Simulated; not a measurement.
# Te4Th2I4, a composed functional: a self-consistent calculation at fixed positions

Program: an electronic-structure code (development build), plane waves with its own PAW datasets. The cell matches entry 1526370 of the Crystallography Open Database, at 1.027 times its volume per atom.

## Input

Lengths are in Å, energies in eV and positions fractional. Keys for the starting density, mixing and convergence are left out.

```yaml
crystal:
  lattice:
    - [7.710382, 0.0, 0.0]
    - [3.855191, -7.232141, 0.0]
    - [2.828152, 0.0, -7.265083]
  atoms:
    - { symbol: Te, position: [0.1343, 0.0, 0.6549] }
    - { symbol: Te, position: [0.8657, 0.0, 0.3451] }
    - { symbol: Th, position: [0.1415, 0.717, 0.0] }
    - { symbol: Th, position: [0.8585, 0.283, 0.0] }
    - { symbol: Te, position: [0.6537, 0.0, 0.125] }
    - { symbol: Te, position: [0.3463, 0.0, 0.875] }
    - { symbol: I, position: [0.4366, 0.5846, 0.2549] }
    - { symbol: I, position: [0.9788, 0.5846, 0.7451] }
    - { symbol: I, position: [0.5634, 0.4154, 0.7451] }
    - { symbol: I, position: [0.0212, 0.4154, 0.2549] }
kpoints:
  mp_grid: { grid: [3, 3, 3], shift: [0.0, 0.0, 0.5] }
magnetization:
  spin_polarized: false
scf:
  occupations: { method: fermi_dirac, width: 0.0492 }
  lower_state_search: "off"
hamiltonian:
  pseudopotentials: { kind: paw }
  xc: { exchange: { rpw86: 0.71, slater: 0.29 }, correlation: lda }
basis:
  ecutwfc: 420
```

## Result

- Free energy: -84806.2089 eV per cell, -8480.6209 eV per atom (its zero depends on the PAW datasets)
- Energy extrapolated to zero smearing: -84806.2089 eV per cell
- Valence electrons: 156
- k-points at the start of the run: 10
- Spin: not polarised

Electrons near each atom are the smooth valence density's integral over a sphere (radii in Å: Te 1.40, Th 1.40, I 1.40). The spheres may overlap, only waves up to 11 Å⁻¹ are summed, and the values aren't ionic charges.

| Atom | Electrons |
|---|---|
| Te 1 | 14.14 |
| Te 2 | 14.14 |
| Th 3 | 8.48 |
| Th 4 | 8.48 |
| Te 5 | 14.14 |
| Te 6 | 14.14 |
| I 7 | 15.15 |
| I 8 | 15.15 |
| I 9 | 15.15 |
| I 10 | 15.15 |

Long-wave Fourier components of the smooth valence density, as its integral over the cell times exp(-iG·r), in electrons:

| h k l | d, Å | Re | Im |
|---|---|---|---|
| 0 0 1 | 7.265 | 21.2 | 0.00 |
| 0 1 0 | 7.232 | 0.66 | 0.00 |
| 1 0 0 | 6.435 | 16.0 | 0.00 |
| 1 1 0 | 6.435 | 16.0 | 0.00 |
| 1 0 1 | 5.852 | 7.05 | 0.00 |
| 1 1 1 | 5.852 | 7.05 | 0.00 |
| 0 1 1 | 5.125 | 2.20 | 0.00 |
| 0 1 -1 | 5.125 | 2.20 | 0.00 |
| 1 0 -1 | 4.189 | -25.5 | 0.00 |
| 1 1 -1 | 4.189 | -25.5 | 0.00 |
| 1 2 0 | 4.004 | -12.9 | 0.00 |
| 1 -1 0 | 4.004 | -12.9 | 0.00 |
| 1 2 1 | 3.851 | 34.2 | 0.00 |
| 1 -1 1 | 3.851 | 34.2 | 0.00 |

This state isn't known to be the ground state.
